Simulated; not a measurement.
# O4Cl2Pt2Hg2, a composed functional: a self-consistent calculation at fixed positions

Program: an electronic-structure code (development build), plane waves with its own PAW datasets. The cell is a known structure type with other elements put in, then strained and with its atoms displaced. It was generated, and needn't be a real material.

## Input

Lengths are in Å, energies in eV and positions fractional. Keys for the starting density, mixing and convergence are left out.

```yaml
crystal:
  lattice:
    - [7.121421, 0.254757, -0.151352]
    - [0.138989, 3.765665, -0.036452]
    - [-1.25505, -0.09294, 5.617192]
  atoms:
    - { symbol: O, position: [0.840029, 0.220481, 0.503223] }
    - { symbol: O, position: [0.145704, 0.719921, 0.454239] }
    - { symbol: O, position: [0.428864, 0.223684, 0.574837] }
    - { symbol: O, position: [0.616723, 0.779152, 0.44367] }
    - { symbol: Cl, position: [0.783892, 0.743667, 0.007661] }
    - { symbol: Cl, position: [0.145376, 0.181257, 0.959855] }
    - { symbol: Pt, position: [0.893587, 0.72853, 0.65761] }
    - { symbol: Pt, position: [0.091959, 0.251197, 0.304314] }
    - { symbol: Hg, position: [0.567876, 0.235492, 0.301065] }
    - { symbol: Hg, position: [0.403495, 0.786024, 0.704447] }
kpoints:
  mp_grid: { grid: [2, 4, 2], shift: [0, 0, 0] }
magnetization:
  spin_polarized: false
scf:
  occupations: { method: fermi_dirac }
hamiltonian:
  pseudopotentials: { kind: paw }
  xc: { preset: r2scan0, exx: 0.177 }
basis:
  ecutwfc: 500
```

## Result

The hybrid ran on the mesh above. Its free energy and density were then corrected to a 3×5×3 mesh, by adding the change that an r2SCAN run showed between the two meshes.

- Free energy: -57143.9632 eV per cell, -5714.3963 eV per atom (its zero depends on the PAW datasets)
- Valence electrons: 114
- k-points at the start of the run: 12
- Spin: not polarised

Electrons near each atom are the smooth valence density's integral over a sphere (radii in Å: O 0.95, Cl 1.28, Pt 1.40, Hg 1.40). The spheres may overlap, only waves up to 11 Å⁻¹ are summed, and the values aren't ionic charges.

| Atom | Electrons |
|---|---|
| O 1 | 5.71 |
| O 2 | 5.68 |
| O 3 | 5.81 |
| O 4 | 5.75 |
| Cl 5 | 6.26 |
| Cl 6 | 6.44 |
| Pt 7 | 16.95 |
| Pt 8 | 17.14 |
| Hg 9 | 19.08 |
| Hg 10 | 18.97 |

Long-wave Fourier components of the smooth valence density, as its integral over the cell times exp(-iG·r), in electrons:

| h k l | d, Å | Re | Im |
|---|---|---|---|
| 1 0 0 | 6.905 | -2.97 | 1.18 |
| 0 0 1 | 5.589 | -33.4 | -1.15 |
| 1 0 -1 | 4.958 | 1.99 | -0.56 |
| 1 0 1 | 3.913 | 6.78 | -3.84 |
| 0 1 0 | 3.758 | 6.19 | -0.30 |
| 2 0 0 | 3.453 | 17.0 | -0.25 |
| 1 1 0 | 3.397 | -10.5 | -1.58 |
| 2 0 -1 | 3.310 | 33.2 | 0.73 |
| 1 -1 0 | 3.212 | -0.67 | -2.31 |
| 0 1 -1 | 3.143 | 37.9 | -2.55 |
| 0 1 1 | 3.095 | -38.3 | -0.11 |
| 1 1 -1 | 3.090 | -9.66 | -5.16 |
| 1 -1 -1 | 2.908 | 9.11 | 4.52 |
| 1 0 -2 | 2.835 | 6.33 | 6.16 |

This state isn't known to be the ground state.
